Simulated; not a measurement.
# CeSn2Ni2, PBE +U: a self-consistent calculation at fixed positions

Program: an electronic-structure code (development build), plane waves with its own PAW datasets. The cell matches entry 1525303 of the Crystallography Open Database, at 1.002 times its volume per atom.

## Input

Lengths are in Å, energies in eV and positions fractional. Keys for the starting density, mixing and convergence are left out.

```yaml
crystal:
  lattice:
    - [-2.2191297, 2.2191297, 5.07258231]
    - [2.2191297, -2.2191297, 5.07258231]
    - [2.2191297, 2.2191297, -5.07258231]
  atoms:
    - { symbol: Ce, position: [0.0, 0.0, 0.0] }
    - { symbol: Sn, position: [0.371, 0.371, 0.0] }
    - { symbol: Sn, position: [0.629, 0.629, 0.0] }
    - { symbol: Ni, position: [0.75, 0.25, 0.5] }
    - { symbol: Ni, position: [0.25, 0.75, 0.5] }
kpoints:
  mp_grid: { grid: [5, 5, 6], shift: [0.0, 0.0, 0.5] }
magnetization:
  spin_polarized: true
scf:
  occupations: { method: fermi_dirac }
hamiltonian:
  pseudopotentials: { kind: paw }
  xc: pbe
  hubbard:
    projectors: all-electron-ortho-atomic
    sites:
      - { species: Ce, l: f, u: 4.74, j: 0.6 }
      - { species: Ni, l: d, u: 3.98, j: 0.69 }
basis:
  ecutwfc: 420
```

## Result

- Free energy: -30302.0631 eV per cell, -6060.4126 eV per atom (its zero depends on the PAW datasets)
- Energy extrapolated to zero smearing: -30302.0125 eV per cell
- Valence electrons: 76
- k-points at the start of the run: 75 (the crystal's symmetry wasn't imposed)
- Spin: collinear
- Total spin moment of the cell: about 1.1 μB

Electrons near each atom are the smooth valence density's integral over a sphere (radii in Å: Ce 1.40, Sn 1.40, Ni 1.38). The spheres may overlap, only waves up to 11 Å⁻¹ are summed, and the values aren't ionic charges. The spin moments are the program's own, from other spheres that don't overlap.

| Atom | Electrons | Spin moment, μB |
|---|---|---|
| Ce 1 | 9.25 | 1.00 |
| Sn 2 | 12.54 | 0.00 |
| Sn 3 | 12.54 | 0.00 |
| Ni 4 | 17.77 | 0.00 |
| Ni 5 | 17.77 | 0.00 |

Long-wave Fourier components of the smooth valence density, as the integral over the cell of the density times exp(-iG·r), in electrons:

| h k l | d, Å | Re | Im |
|---|---|---|---|
| 1 1 -1 | 5.073 | -25.4 | 0.00 |
| 0 1 0 | 4.066 | -7.17 | 0.00 |
| 0 1 -1 | 4.066 | -7.16 | 0.00 |
| 1 0 0 | 4.066 | -7.17 | 0.00 |
| 1 0 -1 | 4.066 | -7.16 | 0.00 |
| 1 -1 0 | 3.138 | -6.22 | 0.00 |
| 0 0 1 | 3.138 | -6.21 | 0.00 |
| 1 2 -2 | 2.690 | 14.9 | 0.00 |
| 1 2 -1 | 2.690 | 14.9 | 0.00 |
| 2 1 -2 | 2.690 | 14.9 | 0.00 |
| 2 1 -1 | 2.690 | 14.9 | 0.00 |
| 0 2 -1 | 2.669 | 28.6 | 0.00 |
| 1 1 0 | 2.669 | 28.6 | 0.00 |
| 1 1 -2 | 2.669 | 28.6 | 0.00 |

This state isn't known to be the ground state. An open f shell has many self-consistent states, and a run often ends in a higher one.
